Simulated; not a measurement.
# BaF6Cr, PBE: a self-consistent calculation at fixed positions

Program: an electronic-structure code (development build), plane waves with its own PAW datasets. The cell is strained, with displaced atoms. It was generated, and needn't be a real material.

## Input

Lengths are in Å, energies in eV and positions fractional. Keys for the starting density, mixing and convergence are left out.

```yaml
crystal:
  lattice:
    - [3.593901, 2.038665, 2.364496]
    - [-3.679299, 2.038292, 2.496352]
    - [-0.043022, -4.026015, 2.385127]
  atoms:
    - { symbol: Ba, position: [0.490609, 0.494601, 0.504834] }
    - { symbol: F, position: [0.263803, 0.900301, 0.255633] }
    - { symbol: F, position: [0.259112, 0.256718, 0.892564] }
    - { symbol: F, position: [0.900977, 0.261249, 0.2577] }
    - { symbol: F, position: [0.741624, 0.104385, 0.74211] }
    - { symbol: F, position: [0.111997, 0.742933, 0.74203] }
    - { symbol: F, position: [0.744704, 0.737199, 0.095073] }
    - { symbol: Cr, position: [0.003418, 0.998063, 0.993428] }
kpoints:
  mp_grid: { grid: [4, 4, 4], shift: [0.5, 0.5, 0.0] }
magnetization:
  spin_polarized: false
scf:
  occupations: { method: fermi_dirac }
  lower_state_search: "off"
hamiltonian:
  pseudopotentials: { kind: paw }
  xc: pbe
basis:
  ecutwfc: 420
```

## Result

- Free energy: -14184.2097 eV per cell, -1773.0262 eV per atom (its zero depends on the PAW datasets)
- Energy extrapolated to zero smearing: -14184.0338 eV per cell
- Valence electrons: 66
- k-points at the start of the run: 32
- Spin: not polarised

Electrons near each atom are the smooth valence density's integral over a sphere (radii in Å: Ba 1.40, F 0.96, Cr 1.40). The spheres may overlap, only waves up to 11 Å⁻¹ are summed, and the values aren't ionic charges.

| Atom | Electrons |
|---|---|
| Ba 1 | 7.34 |
| F 2 | 6.74 |
| F 3 | 6.76 |
| F 4 | 6.72 |
| F 5 | 6.75 |
| F 6 | 6.74 |
| F 7 | 6.74 |
| Cr 8 | 15.83 |

Long-wave Fourier components of the smooth valence density, as its integral over the cell times exp(-iG·r), in electrons:

| h k l | d, Å | Re | Im |
|---|---|---|---|
| 0 1 0 | 4.816 | 14.0 | -0.24 |
| 1 0 0 | 4.672 | 13.9 | -0.97 |
| 0 0 1 | 4.617 | 14.3 | 1.01 |
| 1 -1 0 | 3.635 | 11.0 | -0.35 |
| 1 0 -1 | 3.534 | 11.1 | 0.20 |
| 0 1 -1 | 3.532 | 11.2 | 0.15 |
| 0 1 1 | 3.164 | 14.4 | 0.97 |
| 1 1 0 | 3.129 | 14.4 | -0.37 |
| 1 0 1 | 3.080 | 14.5 | 0.31 |
| 1 -1 -1 | 2.889 | 15.1 | -1.32 |
| 1 -1 1 | 2.824 | 14.7 | -0.11 |
| 1 1 -1 | 2.811 | 14.9 | -1.36 |
| 1 1 1 | 2.414 | -18.8 | 0.37 |
| 0 2 0 | 2.408 | -6.26 | 0.14 |

This state isn't known to be the ground state.
